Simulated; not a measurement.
# Gd3Pd3Mn3, a composed functional: a self-consistent calculation at fixed positions

Program: an electronic-structure code (development build), plane waves with its own PAW datasets. The cell is a known structure type with other elements put in, then strained and with its atoms displaced. It was generated, and needn't be a real material.

## Input

Lengths are in Å, energies in eV and positions fractional. Keys for the starting density, mixing and convergence are left out.

```yaml
crystal:
  lattice:
    - [3.584116, 6.159854, 0.009632]
    - [-3.624028, 6.182897, 0.038157]
    - [-0.014739, 0.014257, 3.557876]
  atoms:
    - { symbol: Gd, position: [0.587949, 0.398724, 0.019441] }
    - { symbol: Gd, position: [0.3895, 0.001429, 0.98903] }
    - { symbol: Gd, position: [0.005864, 0.573385, 0.016793] }
    - { symbol: Pd, position: [0.984124, 0.018381, 0.981956] }
    - { symbol: Pd, position: [0.64111, 0.680533, 0.456883] }
    - { symbol: Pd, position: [0.313367, 0.332315, 0.477385] }
    - { symbol: Mn, position: [0.256923, 0.746166, 0.459971] }
    - { symbol: Mn, position: [0.733855, 0.998211, 0.495617] }
    - { symbol: Mn, position: [0.991194, 0.26516, 0.52381] }
kpoints:
  mp_grid: { grid: [3, 3, 5], shift: [0.0, 0.0, 0.5] }
magnetization:
  spin_polarized: false
scf:
  occupations: { method: fermi_dirac, width: 0.0108 }
  lower_state_search: standard
hamiltonian:
  pseudopotentials: { kind: paw }
  xc: { exchange: r2scan, correlation: pbesol }
basis:
  ecutwfc: 500
```

## Result

- Free energy: -60749.3522 eV per cell, -6749.9280 eV per atom (its zero depends on the PAW datasets)
- Energy extrapolated to zero smearing: -60749.3486 eV per cell
- Valence electrons: 153
- k-points at the start of the run: 23
- Spin: not polarised

Electrons near each atom are the smooth valence density's integral over a sphere (radii in Å: Gd 1.40, Pd 1.40, Mn 1.40). The spheres may overlap, only waves up to 11 Å⁻¹ are summed, and the values aren't ionic charges.

| Atom | Electrons |
|---|---|
| Gd 1 | 16.07 |
| Gd 2 | 16.11 |
| Gd 3 | 16.09 |
| Pd 4 | 17.59 |
| Pd 5 | 17.62 |
| Pd 6 | 17.69 |
| Mn 7 | 14.44 |
| Mn 8 | 14.41 |
| Mn 9 | 14.58 |

Long-wave Fourier components of the smooth valence density, as its integral over the cell times exp(-iG·r), in electrons:

| h k l | d, Å | Re | Im |
|---|---|---|---|
| 0 1 0 | 6.242 | 2.37 | -3.51 |
| 1 0 0 | 6.207 | 1.61 | -2.43 |
| 1 1 0 | 6.171 | 0.65 | -3.46 |
| 1 -1 0 | 3.604 | 8.78 | 7.24 |
| 1 2 0 | 3.583 | 14.9 | -1.03 |
| 2 1 0 | 3.563 | 8.00 | 5.52 |
| 0 0 1 | 3.558 | -10.7 | -7.28 |
| 0 2 0 | 3.121 | 7.99 | 1.63 |
| 0 1 1 | 3.106 | 11.3 | 2.85 |
| 2 0 0 | 3.103 | 8.14 | -0.67 |
| 1 1 1 | 3.093 | 9.82 | 0.37 |
| 1 0 -1 | 3.091 | 8.59 | -4.54 |
| 2 2 0 | 3.086 | 9.79 | -1.16 |
| 1 0 1 | 3.083 | 7.52 | 5.83 |

This state isn't known to be the ground state.
